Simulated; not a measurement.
# Ni4La2, PBE: a self-consistent calculation at fixed positions

Program: an electronic-structure code (development build), plane waves with its own PAW datasets. The cell is a slab in vacuum. It was generated, and needn't be a real material.

## Input

Lengths are in Å, energies in eV and positions fractional. Keys for the starting density, mixing and convergence are left out.

```yaml
crystal:
  lattice:
    - [5.169681, 0.0, 0.0]
    - [-2.614645, 4.47648, 0.0]
    - [0.0, 0.0, 15.877353]
  atoms:
    - { symbol: Ni, position: [0.889374, 0.632847, 0.210548] }
    - { symbol: Ni, position: [0.372998, 0.088081, 0.228097] }
    - { symbol: Ni, position: [0.741546, 0.270256, 0.076782] }
    - { symbol: Ni, position: [0.907791, 0.133844, 0.215468] }
    - { symbol: La, position: [0.071378, 0.943179, 0.05219] }
    - { symbol: La, position: [0.418281, 0.61371, 0.119561] }
kpoints:
  mp_grid: { grid: [4, 4, 1], shift: [0.5, 0.0, 0.0] }
magnetization:
  spin_polarized: false
scf:
  occupations: { method: fermi_dirac }
  lower_state_search: "off"
hamiltonian:
  pseudopotentials: { kind: paw }
  xc: pbe
basis:
  ecutwfc: 420
```

## Result

- Free energy: -35856.5681 eV per cell, -5976.0947 eV per atom (its zero depends on the PAW datasets)
- Energy extrapolated to zero smearing: -35856.4838 eV per cell
- Valence electrons: 94
- k-points at the start of the run: 8
- Spin: not polarised

Electrons near each atom are the smooth valence density's integral over a sphere (radii in Å: Ni 1.38, La 1.40). The spheres may overlap, only waves up to 11 Å⁻¹ are summed, and the values aren't ionic charges.

| Atom | Electrons |
|---|---|
| Ni 1 | 17.48 |
| Ni 2 | 17.33 |
| Ni 3 | 17.46 |
| Ni 4 | 17.43 |
| La 5 | 8.37 |
| La 6 | 8.41 |

Long-wave Fourier components of the smooth valence density, as its integral over the cell times exp(-iG·r), in electrons:

| h k l | d, Å | Re | Im |
|---|---|---|---|
| 0 0 1 | 15.877 | 44.0 | -71.1 |
| 0 0 2 | 7.939 | -29.5 | -49.3 |
| 0 0 3 | 5.293 | -26.3 | 11.2 |
| 1 -1 0 | 4.490 | -10.4 | -16.8 |
| 0 1 0 | 4.476 | 12.4 | -17.3 |
| 1 0 0 | 4.464 | 13.5 | 17.1 |
| 1 -1 1 | 4.320 | -21.8 | 0.74 |
| 1 -1 -1 | 4.320 | 5.72 | -10.8 |
| 0 1 1 | 4.309 | -9.88 | -20.3 |
| 0 1 -1 | 4.309 | 13.6 | 1.44 |
| 1 0 1 | 4.297 | 15.9 | 0.50 |
| 1 0 -1 | 4.297 | -6.22 | 23.0 |
| 0 0 4 | 3.969 | 21.1 | 11.6 |
| 1 -1 2 | 3.908 | -8.07 | 17.4 |

This state isn't known to be the ground state.
